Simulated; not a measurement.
# I2Ga2O8H2, PBE: a self-consistent calculation at fixed positions

Program: an electronic-structure code (development build), plane waves with its own PAW datasets. The cell is a known structure type with other elements put in, then strained and with its atoms displaced. It was generated, and needn't be a real material.

## Input

Lengths are in Å, energies in eV and positions fractional. Keys for the starting density, mixing and convergence are left out.

```yaml
crystal:
  lattice:
    - [4.623695, 0.059222, -0.04467]
    - [2.240686, -5.638512, 0.004727]
    - [0.062546, 0.030513, -6.437522]
  atoms:
    - { symbol: I, position: [0.764833, 0.39432, 0.65497] }
    - { symbol: I, position: [0.177868, 0.610534, 0.130811] }
    - { symbol: Ga, position: [0.459567, 0.004353, 0.901053] }
    - { symbol: Ga, position: [0.461103, 0.99333, 0.39533] }
    - { symbol: O, position: [0.703945, 0.117654, 0.646776] }
    - { symbol: O, position: [0.789021, 0.904286, 0.150667] }
    - { symbol: O, position: [0.040782, 0.307971, 0.433958] }
    - { symbol: O, position: [0.347806, 0.691301, 0.929963] }
    - { symbol: O, position: [0.590249, 0.329477, 0.43438] }
    - { symbol: O, position: [0.909359, 0.683186, 0.939211] }
    - { symbol: O, position: [0.241098, 0.178805, 0.131182] }
    - { symbol: O, position: [0.38499, 0.821353, 0.654357] }
    - { symbol: H, position: [0.049361, 0.314233, 0.129924] }
    - { symbol: H, position: [0.368935, 0.671289, 0.635478] }
kpoints:
  mp_grid: { grid: [4, 3, 3], shift: [0.0, 0.5, 0.0] }
magnetization:
  spin_polarized: false
scf:
  occupations: { method: fermi_dirac, width: 0.0961 }
  lower_state_search: "off"
hamiltonian:
  pseudopotentials: { kind: paw }
  xc: pbe
basis:
  ecutwfc: 420
```

## Result

- Free energy: -27137.6712 eV per cell, -1938.4051 eV per atom (its zero depends on the PAW datasets)
- Energy extrapolated to zero smearing: -27137.5597 eV per cell
- Valence electrons: 110
- k-points at the start of the run: 19
- Spin: not polarised

Electrons near each atom are the smooth valence density's integral over a sphere (radii in Å: I 1.40, Ga 1.40, O 0.95, H 0.66). The spheres may overlap, only waves up to 11 Å⁻¹ are summed, and the values aren't ionic charges.

| Atom | Electrons |
|---|---|
| I 1 | 16.35 |
| I 2 | 16.65 |
| Ga 3 | 12.24 |
| Ga 4 | 11.96 |
| O 5 | 5.78 |
| O 6 | 5.66 |
| O 7 | 5.74 |
| O 8 | 5.98 |
| O 9 | 5.83 |
| O 10 | 5.90 |
| O 11 | 5.88 |
| O 12 | 5.87 |
| H 13 | 1.06 |
| H 14 | 1.14 |

Long-wave Fourier components of the smooth valence density, as its integral over the cell times exp(-iG·r), in electrons:

| h k l | d, Å | Re | Im |
|---|---|---|---|
| 0 0 1 | 6.436 | 2.52 | 1.40 |
| 0 1 0 | 5.667 | 4.61 | 0.08 |
| 1 0 0 | 4.318 | -15.2 | -3.26 |
| 0 1 -1 | 4.273 | -1.88 | 25.4 |
| 1 1 0 | 4.242 | -10.6 | -2.40 |
| 0 1 1 | 4.234 | 1.87 | 22.3 |
| 1 0 1 | 3.622 | -8.37 | -25.5 |
| 1 1 1 | 3.566 | 7.10 | 28.0 |
| 1 0 -1 | 3.551 | 23.8 | -8.68 |
| 1 1 -1 | 3.519 | -25.7 | 5.69 |
| 0 0 2 | 3.218 | 8.24 | -7.60 |
| 1 -1 0 | 2.962 | -36.1 | -1.69 |
| 1 2 0 | 2.889 | -36.3 | -0.88 |
| 0 2 0 | 2.833 | 5.84 | 0.17 |

This state isn't known to be the ground state.
